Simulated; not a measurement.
# Ta3Ge6GdInPd2, r2SCAN: a self-consistent calculation at fixed positions

Program: an electronic-structure code (development build), plane waves with its own PAW datasets. The cell is a stack of two films. It was generated, and needn't be a real material.

## Input

Lengths are in Å, energies in eV and positions fractional. Keys for the starting density, mixing and convergence are left out.

```yaml
crystal:
  lattice:
    - [4.890525, 0.006892, 0.00314]
    - [2.439293, -4.239191, 0.007876]
    - [0.007855, -0.018218, 12.231002]
  atoms:
    - { symbol: Ta, position: [0.406043, 0.78295, 0.103458] }
    - { symbol: Ta, position: [0.900169, 0.820683, 0.328795] }
    - { symbol: Ta, position: [0.464408, 0.267489, 0.533849] }
    - { symbol: Ge, position: [0.067401, 0.473208, 0.107593] }
    - { symbol: Ge, position: [0.250599, 0.157299, 0.316481] }
    - { symbol: Ge, position: [0.037744, 0.013109, 0.548679] }
    - { symbol: Ge, position: [0.758678, 0.112298, 0.108239] }
    - { symbol: Ge, position: [0.605123, 0.454459, 0.327143] }
    - { symbol: Ge, position: [0.740383, 0.627362, 0.550437] }
    - { symbol: Gd, position: [0.806206, 0.454435, 0.798735] }
    - { symbol: In, position: [0.447477, 0.165258, 0.963038] }
    - { symbol: Pd, position: [0.404849, 0.211887, 0.739921] }
    - { symbol: Pd, position: [0.117968, 0.832077, 0.87496] }
kpoints:
  mp_grid: { grid: [4, 4, 2], shift: [0.0, 0.0, 0.5] }
magnetization:
  spin_polarized: false
scf:
  occupations: { method: fermi_dirac, width: 0.0275 }
  lower_state_search: standard
hamiltonian:
  pseudopotentials: { kind: paw }
  xc: r2scan
basis:
  ecutwfc: 500
```

## Result

- Free energy: -84568.8997 eV per cell, -6505.3000 eV per atom (its zero depends on the PAW datasets)
- Valence electrons: 190
- Spin: not polarised

Electrons near each atom are the smooth valence density's integral over a sphere (radii in Å: Ta 1.40, Ge 1.40, Gd 1.40, In 1.40, Pd 1.40). The spheres may overlap, only waves up to 11 Å⁻¹ are summed, and the values aren't ionic charges.

| Atom | Electrons |
|---|---|
| Ta 1 | 11.04 |
| Ta 2 | 10.94 |
| Ta 3 | 11.18 |
| Ge 4 | 13.11 |
| Ge 5 | 12.97 |
| Ge 6 | 13.01 |
| Ge 7 | 13.24 |
| Ge 8 | 12.98 |
| Ge 9 | 12.99 |
| Gd 10 | 15.92 |
| In 11 | 11.94 |
| Pd 12 | 17.42 |
| Pd 13 | 17.24 |

Long-wave Fourier components of the smooth valence density, as its integral over the cell times exp(-iG·r), in electrons:

| h k l | d, Å | Re | Im |
|---|---|---|---|
| 0 0 1 | 12.231 | 3.89 | 0.15 |
| 0 0 2 | 6.115 | -1.54 | 2.48 |
| 0 1 0 | 4.243 | 3.64 | -20.3 |
| 1 0 0 | 4.242 | -2.46 | 0.79 |
| 1 1 0 | 4.232 | -3.42 | 5.28 |
| 0 0 3 | 4.077 | -13.5 | -5.19 |
| 0 1 1 | 4.012 | 8.28 | 2.70 |
| 1 0 -1 | 4.008 | -0.21 | -10.1 |
| 1 0 1 | 4.008 | 5.91 | -13.1 |
| 0 1 -1 | 4.005 | -1.40 | 4.14 |
| 1 1 1 | 4.003 | 1.22 | 7.64 |
| 1 1 -1 | 3.996 | 0.29 | 11.8 |
| 0 1 2 | 3.491 | 7.12 | 10.7 |
| 1 0 -2 | 3.486 | -4.58 | -0.13 |

This state isn't known to be the ground state.
